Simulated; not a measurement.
# Sr2ZnLiO6, r2SCAN: a self-consistent calculation at fixed positions

Program: an electronic-structure code (development build), plane waves with its own PAW datasets. The cell is a known structure type with other elements put in, at an estimated volume. It was generated, and needn't be a real material.

## Input

Lengths are in Å, energies in eV and positions fractional. Keys for the starting density, mixing and convergence are left out.

```yaml
crystal:
  lattice:
    - [0.0, 5.550831, 0.0]
    - [5.550831, 0.0, 0.0]
    - [2.775415, 2.775415, -3.967476]
  atoms:
    - { symbol: Sr, position: [0.75, 0.25, 0.5] }
    - { symbol: Sr, position: [0.25, 0.75, 0.5] }
    - { symbol: Zn, position: [0.0, 0.0, 0.0] }
    - { symbol: Li, position: [0.5, 0.5, 0.0] }
    - { symbol: O, position: [0.26114, 0.26114, 0.47772] }
    - { symbol: O, position: [0.73886, 0.73886, 0.52228] }
    - { symbol: O, position: [0.29333, 0.22558, 0.0] }
    - { symbol: O, position: [0.22558, 0.70667, 0.0] }
    - { symbol: O, position: [0.70667, 0.77442, 0.0] }
    - { symbol: O, position: [0.77442, 0.29333, 0.0] }
kpoints:
  mp_grid: { grid: [4, 4, 5], shift: [0.5, 0.5, 0.0] }
magnetization:
  spin_polarized: false
scf:
  occupations: { method: cold, width: 0.0341 }
  lower_state_search: "off"
hamiltonian:
  pseudopotentials: { kind: paw }
  xc: r2scan
basis:
  ecutwfc: 500
```

## Result

- Free energy: -14050.5866 eV per cell, -1405.0587 eV per atom (its zero depends on the PAW datasets)
- Energy extrapolated to zero smearing: -14050.5863 eV per cell
- Valence electrons: 71
- k-points at the start of the run: 40
- Spin: not polarised

Electrons near each atom are the smooth valence density's integral over a sphere (radii in Å: Sr 1.40, Zn 1.40, Li 1.40, O 0.95). The spheres may overlap, only waves up to 11 Å⁻¹ are summed, and the values aren't ionic charges.

| Atom | Electrons |
|---|---|
| Sr 1 | 8.02 |
| Sr 2 | 8.02 |
| Zn 3 | 11.72 |
| Li 4 | 4.67 |
| O 5 | 5.49 |
| O 6 | 5.49 |
| O 7 | 5.49 |
| O 8 | 5.49 |
| O 9 | 5.49 |
| O 10 | 5.49 |

Long-wave Fourier components of the smooth valence density, as its integral over the cell times exp(-iG·r), in electrons:

| h k l | d, Å | Re | Im |
|---|---|---|---|
| 0 1 0 | 4.548 | 5.57 | 0.00 |
| 0 1 1 | 4.548 | 5.57 | 0.00 |
| 1 0 0 | 4.548 | 5.57 | 0.00 |
| 1 0 1 | 4.548 | 5.57 | 0.00 |
| 0 0 1 | 3.967 | 9.71 | 0.00 |
| 1 1 1 | 3.925 | 8.74 | 0.00 |
| 1 -1 0 | 3.925 | 8.75 | 0.00 |
| 1 1 0 | 2.790 | 9.16 | 0.00 |
| 1 -1 1 | 2.790 | 9.16 | 0.00 |
| 1 -1 -1 | 2.790 | 9.16 | 0.00 |
| 1 1 2 | 2.790 | 9.16 | 0.00 |
| 0 2 1 | 2.775 | 11.4 | 0.00 |
| 2 0 1 | 2.775 | 11.4 | 0.00 |
| 0 1 2 | 2.388 | 6.31 | 0.00 |

This state isn't known to be the ground state.
